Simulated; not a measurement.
# Pb4As8S16, r2SCAN: a self-consistent calculation at fixed positions

Program: an electronic-structure code (development build), plane waves with its own PAW datasets. The cell is a slab in vacuum. It was generated, and needn't be a real material.

## Input

Lengths are in Å, energies in eV and positions fractional. Keys for the starting density, mixing and convergence are left out.

```yaml
crystal:
  lattice:
    - [7.110832, 0.0, 0.0]
    - [-0.230222, 12.244118, 0.0]
    - [0.0, 0.0, 20.006747]
  atoms:
    - { symbol: Pb, position: [0.949611, 0.985742, 0.055341] }
    - { symbol: Pb, position: [0.785018, 0.938768, 0.238619] }
    - { symbol: Pb, position: [0.363886, 0.466573, 0.143614] }
    - { symbol: Pb, position: [0.190943, 0.41461, 0.326541] }
    - { symbol: As, position: [0.055023, 0.62086, 0.027955] }
    - { symbol: As, position: [0.88487, 0.575168, 0.20936] }
    - { symbol: As, position: [0.843993, 0.345288, 0.077842] }
    - { symbol: As, position: [0.6714, 0.302037, 0.262281] }
    - { symbol: As, position: [0.482395, 0.839201, 0.094466] }
    - { symbol: As, position: [0.306108, 0.790134, 0.27605] }
    - { symbol: As, position: [0.419723, 0.135545, 0.015237] }
    - { symbol: As, position: [0.25377, 0.089517, 0.197452] }
    - { symbol: S, position: [0.147737, 0.896191, 0.16717] }
    - { symbol: S, position: [0.970839, 0.846243, 0.350811] }
    - { symbol: S, position: [0.574027, 0.034765, 0.123377] }
    - { symbol: S, position: [0.405106, 0.985699, 0.306431] }
    - { symbol: S, position: [0.803233, 0.822481, 0.02117] }
    - { symbol: S, position: [0.638125, 0.778195, 0.204548] }
    - { symbol: S, position: [0.090268, 0.144264, 0.085454] }
    - { symbol: S, position: [0.914241, 0.103533, 0.267355] }
    - { symbol: S, position: [0.735572, 0.54923, 0.088024] }
    - { symbol: S, position: [0.55312, 0.504595, 0.269414] }
    - { symbol: S, position: [0.160697, 0.423577, 0.018562] }
    - { symbol: S, position: [0.990167, 0.374021, 0.201265] }
    - { symbol: S, position: [0.221001, 0.63484, 0.14797] }
    - { symbol: S, position: [0.053555, 0.598049, 0.329376] }
    - { symbol: S, position: [0.503282, 0.291385, 0.144486] }
    - { symbol: S, position: [0.333425, 0.243336, 0.324461] }
kpoints:
  mp_grid: { grid: [3, 2, 1], shift: [0.0, 0.0, 0.0] }
magnetization:
  spin_polarized: false
scf:
  occupations: { method: fermi_dirac }
  lower_state_search: "off"
hamiltonian:
  pseudopotentials: { kind: paw }
  xc: r2scan
basis:
  ecutwfc: 500
```

## Result

- Free energy: -101079.7137 eV per cell, -3609.9898 eV per atom (its zero depends on the PAW datasets)
- Energy extrapolated to zero smearing: -101079.4234 eV per cell
- Valence electrons: 272
- k-points at the start of the run: 4
- Spin: not polarised

Electrons near each atom are the smooth valence density's integral over a sphere (radii in Å: Pb 1.40, As 1.40, S 1.32). The spheres may overlap, only waves up to 11 Å⁻¹ are summed, and the values aren't ionic charges.

| Atom | Electrons |
|---|---|
| Pb 1 | 12.20 |
| Pb 2 | 12.16 |
| Pb 3 | 12.14 |
| Pb 4 | 12.04 |
| As 5 | 13.54 |
| As 6 | 13.54 |
| As 7 | 13.53 |
| As 8 | 13.53 |
| As 9 | 13.56 |
| As 10 | 13.50 |
| As 11 | 13.52 |
| As 12 | 13.55 |
| S 13 | 5.16 |
| S 14 | 4.96 |
| S 15 | 5.13 |
| S 16 | 5.05 |
| S 17 | 5.24 |
| S 18 | 5.29 |
| S 19 | 5.34 |
| S 20 | 5.26 |
| S 21 | 5.10 |
| S 22 | 5.13 |
| S 23 | 5.09 |
| S 24 | 5.16 |
| S 25 | 5.29 |
| S 26 | 5.11 |
| S 27 | 5.23 |
| S 28 | 5.21 |

Long-wave Fourier components of the smooth valence density, as the integral over the cell of the density times exp(-iG·r), in electrons:

| h k l | d, Å | Re | Im |
|---|---|---|---|
| 0 0 1 | 20.007 | 103 | -188 |
| 0 1 0 | 12.244 | -1.13 | -2.94 |
| 0 1 1 | 10.444 | 4.44 | 1.54 |
| 0 1 -1 | 10.444 | 6.56 | -5.28 |
| 0 0 2 | 10.003 | -45.9 | -72.9 |
| 0 1 2 | 7.747 | 4.74 | -4.84 |
| 0 1 -2 | 7.747 | 4.18 | 2.32 |
| 1 0 0 | 7.110 | 11.2 | -15.1 |
| 1 0 1 | 6.699 | -4.13 | 1.79 |
| 1 0 -1 | 6.699 | 14.6 | 5.35 |
| 0 0 3 | 6.669 | 22.5 | -0.66 |
| 1 -1 0 | 6.199 | -19.7 | -12.9 |
| 0 2 0 | 6.122 | 20.4 | 17.3 |
| 1 1 0 | 6.099 | -20.3 | 11.7 |

This state isn't known to be the ground state.
